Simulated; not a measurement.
# Cu2Sc2O4, r2SCAN: a self-consistent calculation at fixed positions

Program: an electronic-structure code (development build), plane waves with its own PAW datasets. The cell matches entry 4000166 of the Crystallography Open Database, at 1.030 times its volume per atom.

## Input

Lengths are in Å, energies in eV and positions fractional. Keys for the starting density, mixing and convergence are left out.

```yaml
crystal:
  lattice:
    - [3.26783427, 0.0, 0.0]
    - [-1.63391714, 2.83002911, 0.0]
    - [0.0, 0.0, 11.5364437]
  atoms:
    - { symbol: Cu, position: [0.3333, 0.6667, 0.25] }
    - { symbol: Cu, position: [0.6666, 0.3333, 0.75] }
    - { symbol: Sc, position: [0.0, 0.0, 0.0] }
    - { symbol: Sc, position: [0.0, 0.0, 0.5] }
    - { symbol: O, position: [0.3333, 0.6667, 0.08984] }
    - { symbol: O, position: [0.6666, 0.3333, 0.58984] }
    - { symbol: O, position: [0.3333, 0.6667, 0.41016] }
    - { symbol: O, position: [0.6667, 0.3334, 0.91016] }
kpoints:
  mp_grid: { grid: [6, 6, 2], shift: [0.0, 0.0, 0.5] }
magnetization:
  spin_polarized: false
scf:
  occupations: { method: methfessel_paxton, width: 0.0382 }
hamiltonian:
  pseudopotentials: { kind: paw }
  xc: r2scan
basis:
  ecutwfc: 500
```

## Result

- Free energy: -19828.2511 eV per cell, -2478.5314 eV per atom (its zero depends on the PAW datasets)
- Energy extrapolated to zero smearing: -19828.2511 eV per cell
- Valence electrons: 84
- k-points at the start of the run: 36
- Spin: not polarised

Electrons near each atom are the smooth valence density's integral over a sphere (radii in Å: Cu 1.40, Sc 1.40, O 0.95). The spheres may overlap, only waves up to 11 Å⁻¹ are summed, and the values aren't ionic charges.

| Atom | Electrons |
|---|---|
| Cu 1 | 18.92 |
| Cu 2 | 18.92 |
| Sc 3 | 9.79 |
| Sc 4 | 9.79 |
| O 5 | 5.78 |
| O 6 | 5.78 |
| O 7 | 5.78 |
| O 8 | 5.78 |

Long-wave Fourier components of the smooth valence density, as its integral over the cell times exp(-iG·r), in electrons:

| h k l | d, Å | Re | Im |
|---|---|---|---|
| 0 0 2 | 5.768 | -7.23 | 0.00 |
| 0 0 4 | 2.884 | 29.7 | 0.00 |
| 0 1 0 | 2.830 | -11.0 | 0.00 |
| 1 -1 0 | 2.830 | -11.0 | -0.01 |
| 1 0 0 | 2.830 | -11.0 | -0.01 |
| 0 1 1 | 2.748 | 32.0 | 0.00 |
| 0 1 -1 | 2.748 | -32.0 | 0.00 |
| 1 -1 1 | 2.748 | 32.0 | 0.01 |
| 1 -1 -1 | 2.748 | -32.0 | -0.01 |
| 1 0 1 | 2.748 | -32.0 | -0.01 |
| 1 0 -1 | 2.748 | 32.0 | 0.01 |
| 0 1 2 | 2.541 | 20.7 | 0.00 |
| 0 1 -2 | 2.541 | 20.7 | 0.00 |
| 1 -1 2 | 2.541 | 20.7 | 0.00 |

This state isn't known to be the ground state.
